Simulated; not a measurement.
# Ga12Co4, r2SCAN +U: a self-consistent calculation at fixed positions

Program: an electronic-structure code (development build), plane waves with its own PAW datasets. The cell is a crystal's, with a point defect. It was generated, and needn't be a real material.

## Input

Lengths are in Å, energies in eV and positions fractional. Keys for the starting density, mixing and convergence are left out.

```yaml
crystal:
  lattice:
    - [5.935897, 0.02432, 0.029218]
    - [0.02432, 6.014019, -0.03654]
    - [0.030146, -0.037701, 6.241537]
  atoms:
    - { symbol: Ga, position: [0.155749, 0.154443, 0.24994] }
    - { symbol: Co, position: [0.337072, 0.662344, 0.753573] }
    - { symbol: Ga, position: [0.862687, 0.847549, 0.276394] }
    - { symbol: Ga, position: [0.645073, 0.33946, 0.769856] }
    - { symbol: Ga, position: [0.663689, 0.339855, 0.241573] }
    - { symbol: Ga, position: [0.845385, 0.840219, 0.727635] }
    - { symbol: Ga, position: [0.338672, 0.648606, 0.221869] }
    - { symbol: Ga, position: [0.156787, 0.171709, 0.742361] }
    - { symbol: Ga, position: [0.994958, 0.497645, 0.991625] }
    - { symbol: Ga, position: [0.015244, 0.489316, 0.489454] }
    - { symbol: Ga, position: [0.49513, 0.003299, 0.49095] }
    - { symbol: Ga, position: [0.496712, 0.011264, 0.991924] }
    - { symbol: Co, position: [0.339422, 0.337736, 0.997305] }
    - { symbol: Co, position: [0.149299, 0.849818, 0.500081] }
    - { symbol: Ga, position: [0.662712, 0.661327, 0.003508] }
    - { symbol: Co, position: [0.834155, 0.161058, 0.515709] }
kpoints:
  mp_grid: { grid: [3, 3, 3], shift: [0.5, 0.5, 0.5] }
magnetization:
  spin_polarized: false
scf:
  occupations: { method: fermi_dirac }
  lower_state_search: "off"
hamiltonian:
  pseudopotentials: { kind: paw }
  xc: r2scan
  hubbard:
    projectors: all-electron-ortho-atomic
    sites: [{ species: Co, l: d, u_eff: 5.31 }]
basis:
  ecutwfc: 500
```

## Result

- Free energy: -65990.6460 eV per cell, -4124.4154 eV per atom (its zero depends on the PAW datasets)
- Energy extrapolated to zero smearing: -65990.5726 eV per cell
- Valence electrons: 224
- k-points at the start of the run: 14
- Spin: not polarised

Electrons near each atom are the smooth valence density's integral over a sphere (radii in Å: Ga 1.40, Co 1.39). The spheres may overlap, only waves up to 11 Å⁻¹ are summed, and the values aren't ionic charges.

| Atom | Electrons |
|---|---|
| Ga 1 | 12.44 |
| Co 2 | 16.63 |
| Ga 3 | 12.43 |
| Ga 4 | 12.49 |
| Ga 5 | 12.36 |
| Ga 6 | 12.37 |
| Ga 7 | 12.34 |
| Ga 8 | 12.45 |
| Ga 9 | 12.55 |
| Ga 10 | 12.39 |
| Ga 11 | 12.39 |
| Ga 12 | 12.50 |
| Co 13 | 17.84 |
| Co 14 | 17.62 |
| Ga 15 | 13.01 |
| Co 16 | 17.68 |

Eigenvalues of the Hubbard occupation matrices (for one spin):

- Co 2 3d: 0.15 0.91 0.93 0.95 0.97
- Co 13 3d: 0.73 0.81 0.82 0.86 0.91
- Co 14 3d: 0.75 0.83 0.84 0.86 0.86
- Co 16 3d: 0.77 0.78 0.84 0.86 0.89

Long-wave Fourier components of the smooth valence density, as its integral over the cell times exp(-iG·r), in electrons:

| h k l | d, Å | Re | Im |
|---|---|---|---|
| 0 0 1 | 6.241 | -3.65 | 5.51 |
| 0 1 0 | 6.013 | 0.65 | -3.69 |
| 1 0 0 | 5.936 | 2.38 | -8.79 |
| 0 1 -1 | 4.357 | -32.1 | -3.17 |
| 1 0 1 | 4.322 | -31.3 | -8.51 |
| 0 1 1 | 4.304 | -36.2 | -6.91 |
| 1 0 -1 | 4.280 | -36.5 | -1.86 |
| 1 1 0 | 4.242 | 6.17 | 6.91 |
| 1 -1 0 | 4.207 | -4.82 | 1.69 |
| 1 -1 1 | 3.514 | 23.8 | -3.02 |
| 1 1 -1 | 3.511 | -32.1 | -2.19 |
| 1 1 1 | 3.506 | -34.0 | 3.58 |
| 1 -1 -1 | 3.464 | 34.5 | 1.03 |
| 0 0 2 | 3.120 | 9.08 | -0.11 |

This state isn't known to be the ground state.
